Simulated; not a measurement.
# O9Ag2Sr2Ca3, a composed functional: a self-consistent calculation at fixed positions

Program: an electronic-structure code (development build), plane waves with its own PAW datasets. The cell is a known structure type with other elements put in, at an estimated volume, with no exact symmetry. It was generated, and needn't be a real material.

## Input

Lengths are in Å, energies in eV and positions fractional. Keys for the starting density, mixing and convergence are left out.

```yaml
crystal:
  lattice:
    - [2.91953268, 5.05318601, 0.02597721]
    - [-2.91010656, 5.0477445, 0.02622917]
    - [-2.91359538, 1.72225053, 8.04671649]
  atoms:
    - { symbol: O, position: [0.146139, 0.071553, 0.310751] }
    - { symbol: O, position: [0.781871, 0.843425, 0.31115] }
    - { symbol: O, position: [0.363296, 0.487594, 0.308464] }
    - { symbol: O, position: [0.206051, 0.955346, 0.681676] }
    - { symbol: O, position: [0.630957, 0.157678, 0.688498] }
    - { symbol: O, position: [0.842359, 0.531627, 0.697479] }
    - { symbol: O, position: [0.24686, 0.758747, 0.996788] }
    - { symbol: O, position: [0.002709, 0.265537, 0.998983] }
    - { symbol: O, position: [0.737947, 0.006526, 0.003516] }
    - { symbol: Ag, position: [0.070554, 0.864774, 0.198505] }
    - { symbol: Ag, position: [0.934897, 0.138401, 0.802326] }
    - { symbol: Sr, position: [0.205386, 0.590895, 0.616378] }
    - { symbol: Sr, position: [0.797559, 0.40575, 0.389999] }
    - { symbol: Ca, position: [0.361757, 0.259325, 0.100044] }
    - { symbol: Ca, position: [0.639154, 0.739675, 0.887653] }
    - { symbol: Ca, position: [0.497873, 0.996638, 0.502935] }
kpoints:
  mp_grid: { grid: [4, 4, 3], shift: [0.0, 0.0, 0.5] }
magnetization:
  spin_polarized: false
scf:
  occupations: { method: gaussian, width: 0.0226 }
  lower_state_search: "off"
hamiltonian:
  pseudopotentials: { kind: paw }
  xc:
    exchange: { pbe: { weight: 1.0, kappa: 0.762, mu: 0.2745 } }
    correlation: { pbe: { weight: 1.0, beta: 0.0324 } }
basis:
  ecutwfc: 420
```

## Result

- Free energy: -33144.7152 eV per cell, -2071.5447 eV per atom (its zero depends on the PAW datasets)
- Energy extrapolated to zero smearing: -33144.7123 eV per cell
- Valence electrons: 142
- k-points at the start of the run: 26
- Spin: not polarised

Electrons near each atom are the smooth valence density's integral over a sphere (radii in Å: O 0.95, Ag 1.40, Sr 1.40, Ca 1.40). The spheres may overlap, only waves up to 11 Å⁻¹ are summed, and the values aren't ionic charges.

| Atom | Electrons |
|---|---|
| O 1 | 5.66 |
| O 2 | 5.65 |
| O 3 | 5.68 |
| O 4 | 5.67 |
| O 5 | 5.67 |
| O 6 | 5.69 |
| O 7 | 5.55 |
| O 8 | 5.57 |
| O 9 | 5.55 |
| Ag 10 | 18.70 |
| Ag 11 | 18.69 |
| Sr 12 | 8.15 |
| Sr 13 | 8.18 |
| Ca 14 | 8.58 |
| Ca 15 | 8.58 |
| Ca 16 | 8.63 |

Long-wave Fourier components of the smooth valence density, as its integral over the cell times exp(-iG·r), in electrons:

| h k l | d, Å | Re | Im |
|---|---|---|---|
| 0 0 1 | 8.038 | 7.80 | 0.91 |
| 1 0 0 | 4.951 | 22.3 | -0.48 |
| 0 1 1 | 4.943 | 21.5 | -0.91 |
| 1 1 0 | 4.933 | 19.6 | -1.54 |
| 1 1 1 | 4.675 | 25.2 | -0.51 |
| 1 0 -1 | 4.652 | 27.3 | 0.01 |
| 0 1 0 | 4.645 | 26.2 | -0.64 |
| 0 0 2 | 4.019 | -18.5 | 0.03 |
| 1 0 1 | 3.882 | -5.90 | -0.42 |
| 0 1 2 | 3.879 | -3.91 | -2.43 |
| 1 1 -1 | 3.852 | -6.75 | 1.19 |
| 1 1 2 | 3.506 | -1.24 | 0.22 |
| 1 0 -2 | 3.480 | -1.00 | -1.51 |
| 0 1 -1 | 3.477 | -2.81 | -0.27 |

This state isn't known to be the ground state.
